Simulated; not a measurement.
# Mn2Zn2As2, r2SCAN: a self-consistent calculation at fixed positions

Program: an electronic-structure code (development build), plane waves with its own PAW datasets. The cell is a known structure type with other elements put in, at an estimated volume. It was generated, and needn't be a real material.

## Input

Lengths are in Å, energies in eV and positions fractional. Keys for the starting density, mixing and convergence are left out.

```yaml
crystal:
  lattice:
    - [3.761336, 0.0, 0.0]
    - [-1.880668, 3.257414, 0.0]
    - [0.0, 0.0, 9.10012]
  atoms:
    - { symbol: Mn, position: [0.0, 0.0, 0.0] }
    - { symbol: Mn, position: [0.0, 0.0, 0.5] }
    - { symbol: Zn, position: [0.3333, 0.6667, 0.75] }
    - { symbol: Zn, position: [0.6666, 0.3333, 0.25] }
    - { symbol: As, position: [0.3333, 0.6667, 0.25] }
    - { symbol: As, position: [0.6666, 0.3333, 0.75] }
kpoints:
  mp_grid: { grid: [6, 6, 2], shift: [0.0, 0.0, 0.0] }
magnetization:
  spin_polarized: false
scf:
  occupations: { method: fermi_dirac }
  lower_state_search: "off"
hamiltonian:
  pseudopotentials: { kind: paw }
  xc: r2scan
basis:
  ecutwfc: 500
```

## Result

- Free energy: -24179.0394 eV per cell, -4029.8399 eV per atom (its zero depends on the PAW datasets)
- Energy extrapolated to zero smearing: -24178.9768 eV per cell
- Valence electrons: 84
- k-points at the start of the run: 26
- Spin: not polarised

Electrons near each atom are the smooth valence density's integral over a sphere (radii in Å: Mn 1.40, Zn 1.40, As 1.40). The spheres may overlap, only waves up to 11 Å⁻¹ are summed, and the values aren't ionic charges.

| Atom | Electrons |
|---|---|
| Mn 1 | 13.85 |
| Mn 2 | 13.85 |
| Zn 3 | 12.07 |
| Zn 4 | 12.07 |
| As 5 | 14.60 |
| As 6 | 14.60 |

Long-wave Fourier components of the smooth valence density, as its integral over the cell times exp(-iG·r), in electrons:

| h k l | d, Å | Re | Im |
|---|---|---|---|
| 0 0 2 | 4.550 | -19.9 | 0.00 |
| 0 1 0 | 3.257 | 2.29 | 0.00 |
| 1 0 0 | 3.257 | 2.28 | -0.01 |
| 1 -1 0 | 3.257 | 2.28 | -0.01 |
| 0 1 1 | 3.067 | 2.91 | 0.00 |
| 0 1 -1 | 3.067 | -2.91 | 0.00 |
| 1 0 1 | 3.067 | -2.91 | 0.00 |
| 1 0 -1 | 3.067 | 2.91 | 0.00 |
| 1 -1 1 | 3.067 | 2.91 | 0.00 |
| 1 -1 -1 | 3.067 | -2.91 | 0.00 |
| 0 1 2 | 2.649 | 36.2 | 0.00 |
| 0 1 -2 | 2.649 | 36.2 | 0.00 |
| 1 0 2 | 2.649 | 36.2 | 0.01 |
| 1 0 -2 | 2.649 | 36.2 | 0.01 |

This state isn't known to be the ground state.
